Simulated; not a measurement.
# Zr2S2Ge, r2SCAN: a self-consistent calculation at fixed positions

Program: an electronic-structure code (development build), plane waves with its own PAW datasets. The cell is a crystal's, with a point defect. It was generated, and needn't be a real material.

## Input

Lengths are in Å, energies in eV and positions fractional. Keys for the starting density, mixing and convergence are left out.

```yaml
crystal:
  lattice:
    - [3.54679, -0.053538, 0.097995]
    - [-0.053538, 3.686986, -0.008558]
    - [0.216719, -0.018925, 8.325797]
  atoms:
    - { symbol: Zr, position: [0.9838, 0.512967, 0.286893] }
    - { symbol: Zr, position: [0.504199, 0.983605, 0.726628] }
    - { symbol: S, position: [0.00179, 0.467164, 0.634136] }
    - { symbol: S, position: [0.465972, 0.977957, 0.366856] }
    - { symbol: Ge, position: [0.014142, 0.995495, 0.008481] }
kpoints:
  mp_grid: { grid: [5, 5, 2], shift: [0.0, 0.0, 0.0] }
magnetization:
  spin_polarized: false
scf:
  occupations: { method: fermi_dirac }
  lower_state_search: "off"
hamiltonian:
  pseudopotentials: { kind: paw }
  xc: r2scan
basis:
  ecutwfc: 500
```

## Result

- Free energy: -14510.1508 eV per cell, -2902.0302 eV per atom (its zero depends on the PAW datasets)
- Energy extrapolated to zero smearing: -14510.0941 eV per cell
- Valence electrons: 50
- k-points at the start of the run: 26
- Spin: not polarised

Electrons near each atom are the smooth valence density's integral over a sphere (radii in Å: Zr 1.40, S 1.32, Ge 1.40). The spheres may overlap, only waves up to 11 Å⁻¹ are summed, and the values aren't ionic charges.

| Atom | Electrons |
|---|---|
| Zr 1 | 9.90 |
| Zr 2 | 9.87 |
| S 3 | 5.50 |
| S 4 | 5.52 |
| Ge 5 | 12.77 |

Long-wave Fourier components of the smooth valence density, as its integral over the cell times exp(-iG·r), in electrons:

| h k l | d, Å | Re | Im |
|---|---|---|---|
| 0 0 1 | 8.317 | 2.05 | -0.52 |
| 0 0 2 | 4.158 | -4.18 | 0.06 |
| 0 1 0 | 3.686 | 10.9 | 1.42 |
| 1 0 0 | 3.542 | 10.7 | -0.81 |
| 0 1 -1 | 3.374 | 10.1 | -7.58 |
| 0 1 1 | 3.365 | 11.5 | 7.96 |
| 1 0 1 | 3.323 | 9.58 | -9.36 |
| 1 0 -1 | 3.198 | 9.43 | 7.84 |
| 0 0 3 | 2.772 | 18.5 | -2.22 |
| 1 0 2 | 2.771 | 9.53 | -2.99 |
| 0 1 -2 | 2.763 | 9.51 | -0.28 |
| 0 1 2 | 2.754 | 7.85 | -1.01 |
| 1 0 -2 | 2.628 | 8.74 | -0.03 |
| 1 -1 0 | 2.592 | -4.74 | -1.04 |

This state isn't known to be the ground state.
